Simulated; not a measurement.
# Bi2BrO4Lu, r2SCAN: a self-consistent calculation at fixed positions

Program: an electronic-structure code (development build), plane waves with its own PAW datasets. The cell is a known structure type with other elements put in, then strained and with its atoms displaced. It was generated, and needn't be a real material.

## Input

Lengths are in Å, energies in eV and positions fractional. Keys for the starting density, mixing and convergence are left out.

```yaml
crystal:
  lattice:
    - [3.677678, -0.010595, -0.026495]
    - [-0.010595, 3.656722, 0.013991]
    - [-0.065319, 0.034492, 9.081801]
  atoms:
    - { symbol: Bi, position: [0.464817, 0.504283, 0.727315] }
    - { symbol: Bi, position: [0.55004, 0.534542, 0.243934] }
    - { symbol: Br, position: [0.968723, 0.983752, 0.47298] }
    - { symbol: O, position: [0.497508, 0.920805, 0.881419] }
    - { symbol: O, position: [0.956041, 0.467686, 0.858794] }
    - { symbol: O, position: [0.453827, 0.98988, 0.159835] }
    - { symbol: O, position: [0.959038, 0.465099, 0.13087] }
    - { symbol: Lu, position: [0.961079, 0.978559, 0.019284] }
kpoints:
  mp_grid: { grid: [5, 5, 2], shift: [0.5, 0.5, 0.5] }
magnetization:
  spin_polarized: false
scf:
  occupations: { method: fermi_dirac, width: 0.0644 }
  lower_state_search: "off"
hamiltonian:
  pseudopotentials: { kind: paw }
  xc: r2scan
basis:
  ecutwfc: 500
```

## Result

- Free energy: -44635.6149 eV per cell, -5579.4519 eV per atom (its zero depends on the PAW datasets)
- Energy extrapolated to zero smearing: -44635.6149 eV per cell
- Valence electrons: 86
- k-points at the start of the run: 25
- Spin: not polarised

Electrons near each atom are the smooth valence density's integral over a sphere (radii in Å: Bi 1.40, Br 1.40, O 0.95, Lu 1.40). The spheres may overlap, only waves up to 11 Å⁻¹ are summed, and the values aren't ionic charges.

| Atom | Electrons |
|---|---|
| Bi 1 | 12.80 |
| Bi 2 | 13.61 |
| Br 3 | 6.16 |
| O 4 | 5.80 |
| O 5 | 5.77 |
| O 6 | 6.01 |
| O 7 | 6.03 |
| Lu 8 | 23.44 |

Long-wave Fourier components of the smooth valence density, as its integral over the cell times exp(-iG·r), in electrons:

| h k l | d, Å | Re | Im |
|---|---|---|---|
| 0 0 1 | 9.081 | 30.9 | -4.78 |
| 0 0 2 | 4.540 | 0.19 | -6.64 |
| 1 0 0 | 3.677 | 4.12 | 7.34 |
| 0 1 0 | 3.657 | 3.86 | 5.78 |
| 1 0 -1 | 3.426 | 11.5 | 7.04 |
| 0 1 1 | 3.401 | 15.9 | -1.59 |
| 1 0 1 | 3.392 | 19.4 | 3.07 |
| 0 1 -1 | 3.383 | 14.6 | 7.01 |
| 0 0 3 | 3.027 | 1.12 | -4.59 |
| 1 0 -2 | 2.878 | 33.5 | 5.16 |
| 0 1 2 | 2.858 | 31.4 | 0.50 |
| 1 0 2 | 2.838 | 31.8 | 2.75 |
| 0 1 -2 | 2.837 | 33.8 | 1.63 |
| 1 -1 0 | 2.600 | 15.0 | 3.43 |

This state isn't known to be the ground state.
